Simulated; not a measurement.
# S4SbCu3, r2SCAN +U: a self-consistent calculation at fixed positions

Program: an electronic-structure code (development build), plane waves with its own PAW datasets. The cell matches entry 8104122 of the Crystallography Open Database, at 1.010 times its volume per atom.

## Input

Lengths are in Å, energies in eV and positions fractional. Keys for the starting density, mixing and convergence are left out.

```yaml
crystal:
  lattice:
    - [-2.70495809, 2.70495809, 5.4004332]
    - [2.70495809, -2.70495809, 5.4004332]
    - [2.70495809, 2.70495809, -5.4004332]
  atoms:
    - { symbol: S, position: [0.61685, 0.61685, 0.49154] }
    - { symbol: S, position: [0.38315, 0.87469, 0.0] }
    - { symbol: S, position: [0.12531, 0.12531, 0.50846] }
    - { symbol: S, position: [0.87469, 0.38315, 0.0] }
    - { symbol: Sb, position: [0.0, 0.0, 0.0] }
    - { symbol: Cu, position: [0.25, 0.75, 0.5] }
    - { symbol: Cu, position: [0.75, 0.25, 0.5] }
    - { symbol: Cu, position: [0.5, 0.5, 0.0] }
kpoints:
  mp_grid: { grid: [4, 4, 5], shift: [0.0, 0.0, 0.0] }
magnetization:
  spin_polarized: false
scf:
  occupations: { method: cold, width: 0.0196 }
hamiltonian:
  pseudopotentials: { kind: paw }
  xc: r2scan
  hubbard:
    projectors: all-electron-ortho-atomic
    sites: [{ species: Cu, l: d, u: 4.43, j: 0.8 }]
basis:
  ecutwfc: 500
```

## Result

- Free energy: -30017.5477 eV per cell, -3752.1935 eV per atom (its zero depends on the PAW datasets)
- Energy extrapolated to zero smearing: -30017.5477 eV per cell
- Valence electrons: 96
- k-points at the start of the run: 27
- Spin: not polarised

Electrons near each atom are the smooth valence density's integral over a sphere (radii in Å: S 1.32, Sb 1.40, Cu 1.40). The spheres may overlap, only waves up to 11 Å⁻¹ are summed, and the values aren't ionic charges.

| Atom | Electrons |
|---|---|
| S 1 | 5.45 |
| S 2 | 5.45 |
| S 3 | 5.45 |
| S 4 | 5.45 |
| Sb 5 | 13.20 |
| Cu 6 | 18.76 |
| Cu 7 | 18.76 |
| Cu 8 | 18.68 |

Eigenvalues of the Hubbard occupation matrices (for one spin):

- Cu 6 3d: 0.97 0.98 0.98 0.99 0.99
- Cu 7 3d: 0.97 0.98 0.98 0.99 0.99
- Cu 8 3d: 0.98 0.98 0.98 0.99 0.99

Long-wave Fourier components of the smooth valence density, as its integral over the cell times exp(-iG·r), in electrons:

| h k l | d, Å | Re | Im |
|---|---|---|---|
| 1 1 -1 | 5.400 | -6.04 | 0.00 |
| 0 1 0 | 4.837 | -5.64 | 0.00 |
| 0 1 -1 | 4.837 | -5.64 | 0.00 |
| 1 0 0 | 4.837 | -5.64 | 0.00 |
| 1 0 -1 | 4.837 | -5.64 | 0.00 |
| 0 0 1 | 3.825 | -5.76 | 0.00 |
| 1 -1 0 | 3.825 | -5.76 | 0.00 |
| 0 2 -1 | 3.122 | 53.6 | 11.1 |
| 1 1 0 | 3.122 | 53.6 | -11.1 |
| 1 1 -2 | 3.122 | 53.6 | -11.1 |
| 2 0 -1 | 3.122 | 53.6 | 11.1 |
| 1 2 -2 | 2.997 | -5.78 | 0.00 |
| 1 2 -1 | 2.997 | -5.78 | 0.00 |
| 2 1 -2 | 2.997 | -5.78 | 0.00 |

This state isn't known to be the ground state.
